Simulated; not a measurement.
# Ni2P2Tm, PBE: a self-consistent calculation at fixed positions

Program: an electronic-structure code (development build), plane waves with its own PAW datasets. The cell is strained, with displaced atoms. It was generated, and needn't be a real material.

## Input

Lengths are in Å, energies in eV and positions fractional. Keys for the starting density, mixing and convergence are left out.

```yaml
crystal:
  lattice:
    - [0.011706, 3.913339, -0.002448]
    - [3.909305, 0.011706, -0.004624]
    - [1.966136, 1.965504, -4.757155]
  atoms:
    - { symbol: Ni, position: [0.756987, 0.244871, 0.499895] }
    - { symbol: Ni, position: [0.255739, 0.748713, 0.500385] }
    - { symbol: P, position: [0.371155, 0.382111, 0.247563] }
    - { symbol: P, position: [0.630508, 0.626746, 0.745522] }
    - { symbol: Tm, position: [0.004932, 0.9973, 0.000277] }
kpoints:
  mp_grid: { grid: [5, 5, 4], shift: [0.5, 0.5, 0.0] }
magnetization:
  spin_polarized: false
scf:
  occupations: { method: fermi_dirac }
  lower_state_search: "off"
hamiltonian:
  pseudopotentials: { kind: paw }
  xc: pbe
basis:
  ecutwfc: 420
```

## Result

- Free energy: -26107.0819 eV per cell, -5221.4164 eV per atom (its zero depends on the PAW datasets)
- Energy extrapolated to zero smearing: -26106.8886 eV per cell
- Valence electrons: 69
- k-points at the start of the run: 51
- Spin: not polarised

Electrons near each atom are the smooth valence density's integral over a sphere (radii in Å: Ni 1.38, P 1.39, Tm 1.40). The spheres may overlap, only waves up to 11 Å⁻¹ are summed, and the values aren't ionic charges.

| Atom | Electrons |
|---|---|
| Ni 1 | 18.10 |
| Ni 2 | 18.10 |
| P 3 | 4.92 |
| P 4 | 4.95 |
| Tm 5 | 20.97 |

Long-wave Fourier components of the smooth valence density, as its integral over the cell times exp(-iG·r), in electrons:

| h k l | d, Å | Re | Im |
|---|---|---|---|
| 0 0 1 | 4.754 | -12.7 | -0.01 |
| 1 0 1 | 3.620 | 13.7 | -0.63 |
| 0 1 1 | 3.619 | 13.6 | 0.28 |
| 1 0 0 | 3.617 | 14.1 | -0.53 |
| 0 1 0 | 3.612 | 14.2 | 0.40 |
| 1 1 1 | 2.774 | -8.28 | 0.28 |
| 1 -1 0 | 2.757 | -8.29 | 0.93 |
| 0 1 2 | 2.465 | 15.7 | 0.22 |
| 1 0 2 | 2.464 | 15.3 | -0.42 |
| 1 0 -1 | 2.461 | 15.2 | -0.44 |
| 0 1 -1 | 2.459 | 15.0 | 0.18 |
| 1 1 2 | 2.399 | 37.6 | -0.76 |
| 1 1 0 | 2.393 | 37.5 | -0.66 |
| 1 -1 -1 | 2.386 | 37.3 | -2.05 |

This state isn't known to be the ground state.
